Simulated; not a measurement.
# RePdSr2O6, r2SCAN +U: a self-consistent calculation at fixed positions

Program: an electronic-structure code (development build), plane waves with its own PAW datasets. The cell is a known structure type with other elements put in, at an estimated volume. It was generated, and needn't be a real material.

## Input

Lengths are in Å, energies in eV and positions fractional. Keys for the starting density, mixing and convergence are left out.

```yaml
crystal:
  lattice:
    - [0.0, 4.046688, 4.046688]
    - [4.046688, 0.0, 4.046688]
    - [4.046688, 4.046688, 0.0]
  atoms:
    - { symbol: Re, position: [0.0, 0.0, 0.0], spin: 1.4 }
    - { symbol: Pd, position: [0.5, 0.5, 0.5], spin: 0.7 }
    - { symbol: Sr, position: [0.25, 0.25, 0.25], spin: 0.0 }
    - { symbol: Sr, position: [0.75, 0.75, 0.75], spin: 0.0 }
    - { symbol: O, position: [0.75, 0.25, 0.25], spin: 0.0 }
    - { symbol: O, position: [0.25, 0.75, 0.25], spin: 0.0 }
    - { symbol: O, position: [0.25, 0.75, 0.75], spin: 0.0 }
    - { symbol: O, position: [0.75, 0.25, 0.75], spin: 0.0 }
    - { symbol: O, position: [0.25, 0.25, 0.75], spin: 0.0 }
    - { symbol: O, position: [0.75, 0.75, 0.25], spin: 0.0 }
  symmetry: { detect: false, time_reversal: true }
kpoints:
  mp_grid: { grid: [4, 4, 4], shift: [0.0, 0.0, 0.0] }
magnetization:
  spin_polarized: true
scf:
  occupations: { method: fermi_dirac, width: 0.0934 }
hamiltonian:
  pseudopotentials: { kind: paw }
  xc: r2scan
  hubbard:
    projectors: all-electron-ortho-atomic
    sites:
      - { species: Pd, l: d, u_eff: 2.3 }
      - { species: Re, l: d, u_eff: 3.27 }
      - { species: O, l: p, u_eff: 5.17 }
    double_counting: amf
basis:
  ecutwfc: 500
```

## Result

- Free energy: -28393.3907 eV per cell, -2839.3391 eV per atom (its zero depends on the PAW datasets)
- Energy extrapolated to zero smearing: -28393.3664 eV per cell
- Valence electrons: 89
- k-points at the start of the run: 36
- Spin: collinear
- Total spin moment of the cell: about 0.6 μB

Electrons near each atom are the smooth valence density's integral over a sphere (radii in Å: Re 1.40, Pd 1.40, Sr 1.40, O 0.95). The spheres may overlap, only waves up to 11 Å⁻¹ are summed, and the values aren't ionic charges. The spin moments are the program's own, from other spheres that don't overlap.

| Atom | Electrons | Spin moment, μB |
|---|---|---|
| Re 1 | 13.88 | 0.06 |
| Pd 2 | 17.73 | 0.42 |
| Sr 3 | 7.96 | 0.00 |
| Sr 4 | 7.96 | 0.00 |
| O 5 | 5.72 | 0.02 |
| O 6 | 5.72 | 0.02 |
| O 7 | 5.72 | 0.02 |
| O 8 | 5.72 | 0.02 |
| O 9 | 5.72 | -0.01 |
| O 10 | 5.72 | -0.01 |

Long-wave Fourier components of the smooth valence density, as its integral over the cell times exp(-iG·r), in electrons:

| h k l | d, Å | Re | Im |
|---|---|---|---|
| 0 0 1 | 4.673 | -3.44 | 0.00 |
| 0 1 0 | 4.673 | -3.44 | 0.00 |
| 1 0 0 | 4.673 | -3.44 | 0.00 |
| 1 1 1 | 4.673 | -3.44 | 0.00 |
| 0 1 1 | 4.047 | 22.1 | 0.00 |
| 1 0 1 | 4.047 | 22.1 | 0.00 |
| 1 1 0 | 4.047 | 21.9 | 0.00 |
| 0 1 -1 | 2.861 | 18.5 | 0.00 |
| 1 0 -1 | 2.861 | 18.5 | 0.00 |
| 1 1 2 | 2.861 | 18.5 | 0.00 |
| 1 2 1 | 2.861 | 18.5 | 0.00 |
| 1 -1 0 | 2.861 | 18.5 | 0.00 |
| 2 1 1 | 2.861 | 18.5 | 0.00 |
| 0 1 2 | 2.440 | -3.19 | 0.00 |

This state isn't known to be the ground state.
